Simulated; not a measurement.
# Mo4Zr2, a composed functional: a self-consistent calculation at fixed positions

Program: an electronic-structure code (development build), plane waves with its own PAW datasets. The cell matches entry 1522745 of the Crystallography Open Database, at 0.992 times its volume per atom.

## Input

Lengths are in Å, energies in eV and positions fractional. Keys for the starting density, mixing and convergence are left out.

```yaml
crystal:
  lattice:
    - [0.0, 3.783805, 3.783805]
    - [3.783805, 0.0, 3.783805]
    - [3.783805, 3.783805, 0.0]
  atoms:
    - { symbol: Mo, position: [0.625, 0.625, 0.625], spin: 1.4 }
    - { symbol: Mo, position: [0.125, 0.625, 0.625], spin: -1.4 }
    - { symbol: Mo, position: [0.625, 0.625, 0.125], spin: 1.4 }
    - { symbol: Mo, position: [0.625, 0.125, 0.625], spin: -1.4 }
    - { symbol: Zr, position: [0.0, 0.0, 0.0] }
    - { symbol: Zr, position: [0.25, 0.25, 0.25] }
  symmetry: { detect: false, time_reversal: true }
kpoints:
  mp_grid: { grid: [3, 3, 3], shift: [0, 0, 0] }
magnetization:
  spin_polarized: true
scf:
  occupations: { method: fermi_dirac }
hamiltonian:
  pseudopotentials: { kind: paw }
  xc:
    exchange: hjs_pbesol
    correlation: pbesol
    exx: { coeff: 0.279, omega: 0.191 }
basis:
  ecutwfc: 420
```

## Result

The hybrid ran on the mesh above. Its free energy and density were then corrected to a 4×4×4 mesh, by adding the change that a PBEsol run showed between the two meshes.

- Free energy: -27967.5123 eV per cell, -4661.2520 eV per atom (its zero depends on the PAW datasets)
- Valence electrons: 80
- k-points at the start of the run: 14
- Spin: collinear
- Total spin moment of the cell: about -0.4 μB

Electrons near each atom are the smooth valence density's integral over a sphere (radii in Å: Mo 1.40, Zr 1.40). The spheres may overlap, only waves up to 11 Å⁻¹ are summed, and the values aren't ionic charges. The spin moments are the program's own, from other spheres that don't overlap.

| Atom | Electrons | Spin moment, μB |
|---|---|---|
| Mo 1 | 12.86 | -0.07 |
| Mo 2 | 12.86 | -0.07 |
| Mo 3 | 12.86 | -0.07 |
| Mo 4 | 12.86 | -0.07 |
| Zr 5 | 9.93 | 0.01 |
| Zr 6 | 9.93 | 0.01 |

Long-wave Fourier components of the smooth valence density, as its integral over the cell times exp(-iG·r), in electrons:

| h k l | d, Å | Re | Im |
|---|---|---|---|
| 0 1 0 | 4.369 | -6.38 | 6.38 |
| 1 0 0 | 4.369 | -6.38 | 6.38 |
| 1 1 1 | 4.369 | -6.38 | -6.38 |
| 0 0 1 | 4.369 | -6.38 | 6.38 |
| 1 1 2 | 2.676 | 10.1 | 0.00 |
| 1 -1 0 | 2.676 | 10.1 | 0.00 |
| 0 1 -1 | 2.676 | 10.1 | 0.00 |
| 1 0 -1 | 2.676 | 10.1 | 0.00 |
| 1 2 1 | 2.676 | 10.1 | 0.00 |
| 2 1 1 | 2.676 | 10.1 | 0.00 |
| 0 2 1 | 2.282 | 11.5 | 11.5 |
| 1 2 0 | 2.282 | 11.5 | 11.5 |
| 1 2 2 | 2.282 | 11.5 | -11.5 |
| 1 -1 1 | 2.282 | 11.5 | -11.5 |

This state isn't known to be the ground state.
